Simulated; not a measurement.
# AsRh, a composed functional: a self-consistent calculation at fixed positions

Program: an electronic-structure code (development build), plane waves with its own PAW datasets. The cell is a known structure type with other elements put in, then strained and with its atoms displaced. It was generated, and needn't be a real material.

## Input

Lengths are in Å, energies in eV and positions fractional. Keys for the starting density, mixing and convergence are left out.

```yaml
crystal:
  lattice:
    - [2.997179, -0.021376, 0.048237]
    - [-0.021376, 3.123687, 0.036153]
    - [0.048237, 0.036153, 3.216494]
  atoms:
    - { symbol: As, position: [0.002995, 0.981204, 0.025832] }
    - { symbol: Rh, position: [0.500002, 0.530892, 0.416554] }
kpoints:
  mp_grid: { grid: [6, 6, 6], shift: [0.5, 0.5, 0.5] }
magnetization:
  spin_polarized: false
scf:
  occupations: { method: fermi_dirac }
  lower_state_search: "off"
hamiltonian:
  pseudopotentials: { kind: paw }
  xc: { exchange: pbe, correlation: vwn5 }
basis:
  ecutwfc: 420
```

## Result

- Free energy: -11346.6702 eV per cell, -5673.3351 eV per atom (its zero depends on the PAW datasets)
- Energy extrapolated to zero smearing: -11346.6508 eV per cell
- Valence electrons: 32
- k-points at the start of the run: 108
- Spin: not polarised

Electrons near each atom are the smooth valence density's integral over a sphere (radii in Å: As 1.40, Rh 1.40). The spheres may overlap, only waves up to 11 Å⁻¹ are summed, and the values aren't ionic charges.

| Atom | Electrons |
|---|---|
| As 1 | 14.36 |
| Rh 2 | 16.48 |

Long-wave Fourier components of the smooth valence density, as the integral over the cell of the density times exp(-iG·r), in electrons:

| h k l | d, Å | Re | Im |
|---|---|---|---|
| 0 0 1 | 3.215 | 0.53 | -7.43 |
| 0 1 0 | 3.123 | -0.69 | 3.39 |
| 1 0 0 | 2.996 | -0.73 | -0.19 |
| 0 1 1 | 2.266 | 15.7 | 2.27 |
| 1 0 1 | 2.227 | 14.6 | 2.55 |
| 0 1 -1 | 2.215 | 13.4 | -3.01 |
| 1 -1 0 | 2.178 | 15.2 | 0.43 |
| 1 0 -1 | 2.158 | 14.1 | -2.72 |
| 1 1 0 | 2.146 | 15.0 | -0.71 |
| 1 1 1 | 1.818 | 1.08 | -2.24 |
| 1 -1 1 | 1.808 | 1.90 | -5.58 |
| 1 -1 -1 | 1.797 | 1.11 | 1.96 |
| 1 1 -1 | 1.754 | 1.96 | 5.07 |
| 0 0 2 | 1.607 | 7.46 | 2.07 |

This state isn't known to be the ground state.
